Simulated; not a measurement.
# Au6Cd10, PBE: a self-consistent calculation at fixed positions

Program: an electronic-structure code (development build), plane waves with its own PAW datasets. The cell matches entry 1510486 of the Crystallography Open Database, at 1.030 times its volume per atom.

## Input

Lengths are in Å, energies in eV and positions fractional. Keys for the starting density, mixing and convergence are left out.

```yaml
crystal:
  lattice:
    - [-5.41639459, 5.41639459, 2.70213869]
    - [5.41639459, -5.41639459, 2.70213869]
    - [5.41639459, 5.41639459, -2.70213869]
  atoms:
    - { symbol: Au, position: [0.667, 0.167, 0.834] }
    - { symbol: Au, position: [0.167, 0.333, 0.5] }
    - { symbol: Au, position: [0.333, 0.833, 0.166] }
    - { symbol: Au, position: [0.833, 0.667, 0.5] }
    - { symbol: Au, position: [0.25, 0.25, 0.0] }
    - { symbol: Au, position: [0.75, 0.75, 0.0] }
    - { symbol: Cd, position: [0.2249, 0.0783, 0.3032] }
    - { symbol: Cd, position: [0.0783, 0.7751, 0.8534] }
    - { symbol: Cd, position: [0.7751, 0.9217, 0.6968] }
    - { symbol: Cd, position: [0.9217, 0.2249, 0.1466] }
    - { symbol: Cd, position: [0.2751, 0.5783, 0.8534] }
    - { symbol: Cd, position: [0.4217, 0.2751, 0.6968] }
    - { symbol: Cd, position: [0.7249, 0.4217, 0.1466] }
    - { symbol: Cd, position: [0.5783, 0.7249, 0.3032] }
    - { symbol: Cd, position: [0.75, 0.25, 0.5] }
    - { symbol: Cd, position: [0.25, 0.75, 0.5] }
kpoints:
  mp_grid: { grid: [4, 4, 3], shift: [0.5, 0.5, 0.5] }
magnetization:
  spin_polarized: false
scf:
  occupations: { method: fermi_dirac }
hamiltonian:
  pseudopotentials: { kind: paw }
  xc: pbe
basis:
  ecutwfc: 420
```

## Result

- Free energy: -161443.3401 eV per cell, -10090.2088 eV per atom (its zero depends on the PAW datasets)
- Energy extrapolated to zero smearing: -161443.2804 eV per cell
- Valence electrons: 314
- k-points at the start of the run: 16
- Spin: not polarised

Electrons near each atom are the smooth valence density's integral over a sphere (radii in Å: Au 1.40, Cd 1.40). The spheres may overlap, only waves up to 11 Å⁻¹ are summed, and the values aren't ionic charges.

| Atom | Electrons |
|---|---|
| Au 1 | 17.83 |
| Au 2 | 17.83 |
| Au 3 | 17.83 |
| Au 4 | 17.83 |
| Au 5 | 17.94 |
| Au 6 | 17.94 |
| Cd 7 | 18.72 |
| Cd 8 | 18.72 |
| Cd 9 | 18.72 |
| Cd 10 | 18.72 |
| Cd 11 | 18.72 |
| Cd 12 | 18.72 |
| Cd 13 | 18.72 |
| Cd 14 | 18.72 |
| Cd 15 | 18.82 |
| Cd 16 | 18.82 |

Long-wave Fourier components of the smooth valence density, as its integral over the cell times exp(-iG·r), in electrons:

| h k l | d, Å | Re | Im |
|---|---|---|---|
| 0 0 1 | 7.660 | 1.04 | 0.00 |
| 1 -1 0 | 7.660 | 1.03 | 0.00 |
| 1 -1 1 | 5.416 | 6.92 | 0.00 |
| 1 -1 -1 | 5.416 | 6.92 | 0.00 |
| 0 0 2 | 3.830 | 8.06 | 0.00 |
| 2 -2 0 | 3.830 | 8.05 | 0.00 |
| 0 1 1 | 3.607 | -0.10 | 0.00 |
| 0 1 -2 | 3.607 | 0.10 | 0.00 |
| 1 0 1 | 3.607 | 0.10 | 0.00 |
| 1 0 -2 | 3.607 | -0.10 | 0.00 |
| 1 -2 0 | 3.607 | 0.09 | 0.00 |
| 1 -2 1 | 3.607 | -0.10 | 0.00 |
| 2 -1 0 | 3.607 | -0.09 | 0.00 |
| 2 -1 -1 | 3.607 | 0.10 | 0.00 |

This state isn't known to be the ground state.
